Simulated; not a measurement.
# S6Cu4Sn2, a composed functional: a self-consistent calculation at fixed positions

Program: an electronic-structure code (development build), plane waves with its own PAW datasets. The cell is a known structure type with other elements put in, then strained and with its atoms displaced. It was generated, and needn't be a real material.

## Input

Lengths are in Å, energies in eV and positions fractional. Keys for the starting density, mixing and convergence are left out.

```yaml
crystal:
  lattice:
    - [-0.014746, 3.490208, 0.024252]
    - [10.707534, -1.789406, 0.099611]
    - [0.411661, -0.048574, -6.841894]
  atoms:
    - { symbol: S, position: [0.064745, 0.1623, 0.980148] }
    - { symbol: S, position: [0.887698, 0.825394, 0.999936] }
    - { symbol: Cu, position: [0.52198, 0.018033, 0.753553] }
    - { symbol: Cu, position: [0.503427, 0.992754, 0.258072] }
    - { symbol: Cu, position: [0.329979, 0.674007, 0.788321] }
    - { symbol: Cu, position: [0.651668, 0.323724, 0.213605] }
    - { symbol: Sn, position: [0.149295, 0.293671, 0.717519] }
    - { symbol: Sn, position: [0.853619, 0.698873, 0.291297] }
    - { symbol: S, position: [0.088044, 0.175487, 0.476393] }
    - { symbol: S, position: [0.916608, 0.829773, 0.537509] }
    - { symbol: S, position: [0.722604, 0.429883, 0.70934] }
    - { symbol: S, position: [0.286075, 0.566504, 0.29777] }
kpoints:
  mp_grid: { grid: [5, 2, 3], shift: [0.0, 0.0, 0.5] }
magnetization:
  spin_polarized: false
scf:
  occupations: { method: cold, width: 0.0202 }
  lower_state_search: "off"
hamiltonian:
  pseudopotentials: { kind: paw }
  xc: { exchange: r2scan, correlation: pbesol }
basis:
  ecutwfc: 500
```

## Result

- Free energy: -44085.9372 eV per cell, -3673.8281 eV per atom (its zero depends on the PAW datasets)
- Energy extrapolated to zero smearing: -44085.9372 eV per cell
- Valence electrons: 140
- k-points at the start of the run: 16
- Spin: not polarised

Electrons near each atom are the smooth valence density's integral over a sphere (radii in Å: S 1.32, Cu 1.40, Sn 1.40). The spheres may overlap, only waves up to 11 Å⁻¹ are summed, and the values aren't ionic charges.

| Atom | Electrons |
|---|---|
| S 1 | 5.42 |
| S 2 | 5.32 |
| Cu 3 | 17.86 |
| Cu 4 | 17.81 |
| Cu 5 | 17.88 |
| Cu 6 | 17.84 |
| Sn 7 | 12.91 |
| Sn 8 | 12.72 |
| S 9 | 5.53 |
| S 10 | 5.41 |
| S 11 | 5.59 |
| S 12 | 5.63 |

Long-wave Fourier components of the smooth valence density, as its integral over the cell times exp(-iG·r), in electrons:

| h k l | d, Å | Re | Im |
|---|---|---|---|
| 0 1 0 | 10.687 | 13.0 | -1.52 |
| 0 0 1 | 6.845 | -0.46 | 1.30 |
| 0 1 1 | 5.899 | -2.90 | 0.56 |
| 0 1 -1 | 5.639 | 3.34 | -0.85 |
| 0 2 0 | 5.344 | -9.36 | -3.52 |
| 0 2 1 | 4.317 | 10.9 | -1.27 |
| 0 2 -1 | 4.114 | -15.6 | 0.83 |
| 0 3 0 | 3.562 | 59.6 | -1.94 |
| 1 -1 0 | 3.448 | -26.3 | 1.00 |
| 1 0 0 | 3.440 | -26.5 | 2.17 |
| 0 0 2 | 3.423 | -66.7 | 4.02 |
| 0 1 2 | 3.308 | -21.2 | 3.37 |
| 0 3 1 | 3.226 | 11.0 | -2.86 |
| 0 1 -2 | 3.214 | 14.8 | 0.42 |

This state isn't known to be the ground state.
